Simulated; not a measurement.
# Ni6Ti4, PBE: a self-consistent calculation at fixed positions

Program: an electronic-structure code (development build), plane waves with its own PAW datasets. The cell is a known structure type with other elements put in, then strained and with its atoms displaced. It was generated, and needn't be a real material.

## Input

Lengths are in Å, energies in eV and positions fractional. Keys for the starting density, mixing and convergence are left out.

```yaml
crystal:
  lattice:
    - [3.11691, -0.005108, -0.006613]
    - [-0.005108, 3.108027, -0.003141]
    - [-0.029471, -0.014, 13.860194]
  atoms:
    - { symbol: Ni, position: [0.987129, 0.507207, 0.245805] }
    - { symbol: Ni, position: [0.502957, 0.001387, 0.753491] }
    - { symbol: Ni, position: [0.001195, 0.498576, 0.663942] }
    - { symbol: Ni, position: [0.483148, 0.010005, 0.336343] }
    - { symbol: Ti, position: [0.977044, 0.490895, 0.433546] }
    - { symbol: Ti, position: [0.51761, 0.99678, 0.563086] }
    - { symbol: Ni, position: [0.988311, 0.515742, 0.040122] }
    - { symbol: Ni, position: [0.511601, 0.996349, 0.956577] }
    - { symbol: Ti, position: [0.019341, 0.493816, 0.857529] }
    - { symbol: Ti, position: [0.502427, 0.013274, 0.142892] }
kpoints:
  mp_grid: { grid: [6, 6, 2], shift: [0.0, 0.5, 0.0] }
magnetization:
  spin_polarized: false
scf:
  occupations: { method: fermi_dirac }
  lower_state_search: "off"
hamiltonian:
  pseudopotentials: { kind: paw }
  xc: pbe
basis:
  ecutwfc: 420
```

## Result

- Free energy: -45040.4263 eV per cell, -4504.0426 eV per atom (its zero depends on the PAW datasets)
- Energy extrapolated to zero smearing: -45040.2455 eV per cell
- Valence electrons: 156
- k-points at the start of the run: 36
- Spin: not polarised

Electrons near each atom are the smooth valence density's integral over a sphere (radii in Å: Ni 1.38, Ti 1.40). The spheres may overlap, only waves up to 11 Å⁻¹ are summed, and the values aren't ionic charges.

| Atom | Electrons |
|---|---|
| Ni 1 | 17.75 |
| Ni 2 | 17.74 |
| Ni 3 | 17.75 |
| Ni 4 | 17.78 |
| Ti 5 | 11.04 |
| Ti 6 | 11.01 |
| Ni 7 | 17.83 |
| Ni 8 | 17.85 |
| Ti 9 | 11.01 |
| Ti 10 | 10.98 |

Long-wave Fourier components of the smooth valence density, as its integral over the cell times exp(-iG·r), in electrons:

| h k l | d, Å | Re | Im |
|---|---|---|---|
| 0 0 1 | 13.860 | 9.96 | 0.13 |
| 0 0 2 | 6.930 | -10.4 | 0.82 |
| 0 0 3 | 4.620 | 28.1 | 0.46 |
| 0 0 4 | 3.465 | 11.5 | 0.96 |
| 1 0 0 | 3.117 | -0.05 | 2.96 |
| 0 1 0 | 3.108 | 0.04 | 0.00 |
| 1 0 -1 | 3.044 | -0.40 | 5.96 |
| 1 0 1 | 3.038 | 0.77 | -4.82 |
| 0 1 -1 | 3.034 | -0.05 | -3.58 |
| 0 1 1 | 3.031 | -0.31 | 7.24 |
| 1 0 -2 | 2.847 | -1.84 | 16.8 |
| 1 0 2 | 2.838 | 1.96 | -12.0 |
| 0 1 -2 | 2.838 | -1.24 | -13.0 |
| 0 1 2 | 2.834 | 1.24 | 15.8 |

This state isn't known to be the ground state.
